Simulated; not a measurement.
# TeIBi, r2SCAN +U: a self-consistent calculation at fixed positions

Program: an electronic-structure code (development build), plane waves with its own PAW datasets. The cell matches entry 1523008 of the Crystallography Open Database, at 0.985 times its volume per atom.

## Input

Lengths are in Å, energies in eV and positions fractional. Keys for the starting density, mixing and convergence are left out.

```yaml
crystal:
  lattice:
    - [4.323661, 0.0, 0.0]
    - [-2.16183, 3.744404, 0.0]
    - [0.0, 0.0, 6.799867]
  atoms:
    - { symbol: Te, position: [0.6667, 0.3333, 0.4227] }
    - { symbol: I, position: [0.3333, 0.6667, 0.7214] }
    - { symbol: Bi, position: [0.0, 0.0, 0.0] }
kpoints:
  mp_grid: { grid: [5, 5, 3], shift: [0.0, 0.0, 0.5] }
magnetization:
  spin_polarized: false
scf:
  occupations: { method: gaussian, width: 0.0716 }
  lower_state_search: "off"
hamiltonian:
  pseudopotentials: { kind: paw }
  xc: r2scan
  hubbard:
    projectors: all-electron-ortho-atomic
    sites: [{ species: I, l: p, u_eff: 5.4 }]
basis:
  ecutwfc: 500
```

## Result

- Free energy: -26930.1664 eV per cell, -8976.7221 eV per atom (its zero depends on the PAW datasets)
- Energy extrapolated to zero smearing: -26930.1630 eV per cell
- Valence electrons: 48
- k-points at the start of the run: 24
- Spin: not polarised

Electrons near each atom are the smooth valence density's integral over a sphere (radii in Å: Te 1.40, I 1.40, Bi 1.40). The spheres may overlap, only waves up to 11 Å⁻¹ are summed, and the values aren't ionic charges.

| Atom | Electrons |
|---|---|
| Te 1 | 13.90 |
| I 2 | 15.18 |
| Bi 3 | 12.55 |

Eigenvalues of the Hubbard occupation matrices (for one spin):

- I 2 5p: 0.84 0.86 0.86

Long-wave Fourier components of the smooth valence density, as its integral over the cell times exp(-iG·r), in electrons:

| h k l | d, Å | Re | Im |
|---|---|---|---|
| 0 0 1 | 6.800 | -2.44 | 8.15 |
| 0 1 0 | 3.744 | -1.95 | 0.79 |
| 1 0 0 | 3.744 | -1.95 | -0.79 |
| 1 -1 0 | 3.744 | -1.96 | 0.79 |
| 0 0 2 | 3.400 | 4.12 | 4.70 |
| 0 1 1 | 3.280 | 0.55 | 3.00 |
| 0 1 -1 | 3.280 | 27.3 | 9.03 |
| 1 0 1 | 3.280 | 27.3 | -9.03 |
| 1 0 -1 | 3.280 | 0.55 | -3.00 |
| 1 -1 1 | 3.280 | 0.56 | 2.99 |
| 1 -1 -1 | 3.280 | 27.3 | 9.03 |
| 0 1 2 | 2.517 | 16.3 | -12.5 |
| 0 1 -2 | 2.517 | -0.01 | -9.08 |
| 1 0 2 | 2.517 | -0.01 | 9.08 |

This state isn't known to be the ground state.
